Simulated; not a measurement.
# Au4Be4, a composed functional: a self-consistent calculation at fixed positions

Program: an electronic-structure code (development build), plane waves with its own PAW datasets. The cell is strained, with displaced atoms. It was generated, and needn't be a real material.

## Input

Lengths are in Å, energies in eV and positions fractional. Keys for the starting density, mixing and convergence are left out.

```yaml
crystal:
  lattice:
    - [4.724357, 0.015436, 0.00367]
    - [0.015436, 4.752353, 0.0177]
    - [0.00367, 0.0177, 4.71865]
  atoms:
    - { symbol: Au, position: [0.139288, 0.160736, 0.18429] }
    - { symbol: Au, position: [0.39947, 0.790243, 0.599863] }
    - { symbol: Au, position: [0.634337, 0.33437, 0.876115] }
    - { symbol: Au, position: [0.853797, 0.64245, 0.32175] }
    - { symbol: Be, position: [0.842773, 0.835292, 0.850947] }
    - { symbol: Be, position: [0.687764, 0.171501, 0.350323] }
    - { symbol: Be, position: [0.349112, 0.718084, 0.198207] }
    - { symbol: Be, position: [0.14117, 0.286462, 0.682746] }
kpoints:
  mp_grid: { grid: [4, 4, 4], shift: [0.0, 0.0, 0.0] }
magnetization:
  spin_polarized: false
scf:
  occupations: { method: gaussian, width: 0.1764 }
  lower_state_search: "off"
hamiltonian:
  pseudopotentials: { kind: paw }
  xc: { exchange: r2scan, correlation: pbesol }
basis:
  ecutwfc: 500
```

## Result

- Free energy: -53083.6492 eV per cell, -6635.4562 eV per atom (its zero depends on the PAW datasets)
- Energy extrapolated to zero smearing: -53083.6370 eV per cell
- Valence electrons: 84
- k-points at the start of the run: 36
- Spin: not polarised

Electrons near each atom are the smooth valence density's integral over a sphere (radii in Å: Au 1.40, Be 1.31). The spheres may overlap, only waves up to 11 Å⁻¹ are summed, and the values aren't ionic charges.

| Atom | Electrons |
|---|---|
| Au 1 | 18.15 |
| Au 2 | 18.22 |
| Au 3 | 18.07 |
| Au 4 | 18.18 |
| Be 5 | 1.83 |
| Be 6 | 2.09 |
| Be 7 | 2.67 |
| Be 8 | 1.83 |

Long-wave Fourier components of the smooth valence density, as its integral over the cell times exp(-iG·r), in electrons:

| h k l | d, Å | Re | Im |
|---|---|---|---|
| 0 1 0 | 4.752 | -4.73 | 0.56 |
| 1 0 0 | 4.724 | -3.22 | 3.05 |
| 0 0 1 | 4.718 | -2.15 | -8.24 |
| 1 1 0 | 3.361 | 0.73 | -21.4 |
| 0 1 1 | 3.361 | -1.02 | -27.2 |
| 1 0 1 | 3.341 | 0.18 | -20.6 |
| 1 -1 0 | 3.340 | 1.83 | -13.6 |
| 1 0 -1 | 3.336 | 4.44 | 29.8 |
| 0 1 -1 | 3.336 | -0.84 | -23.7 |
| 1 1 1 | 2.746 | 2.30 | 27.1 |
| 1 -1 -1 | 2.731 | 12.6 | 10.3 |
| 1 1 -1 | 2.729 | 12.8 | -15.7 |
| 1 -1 1 | 2.721 | 2.94 | -25.8 |
| 0 2 0 | 2.376 | -18.9 | -4.78 |

This state isn't known to be the ground state.
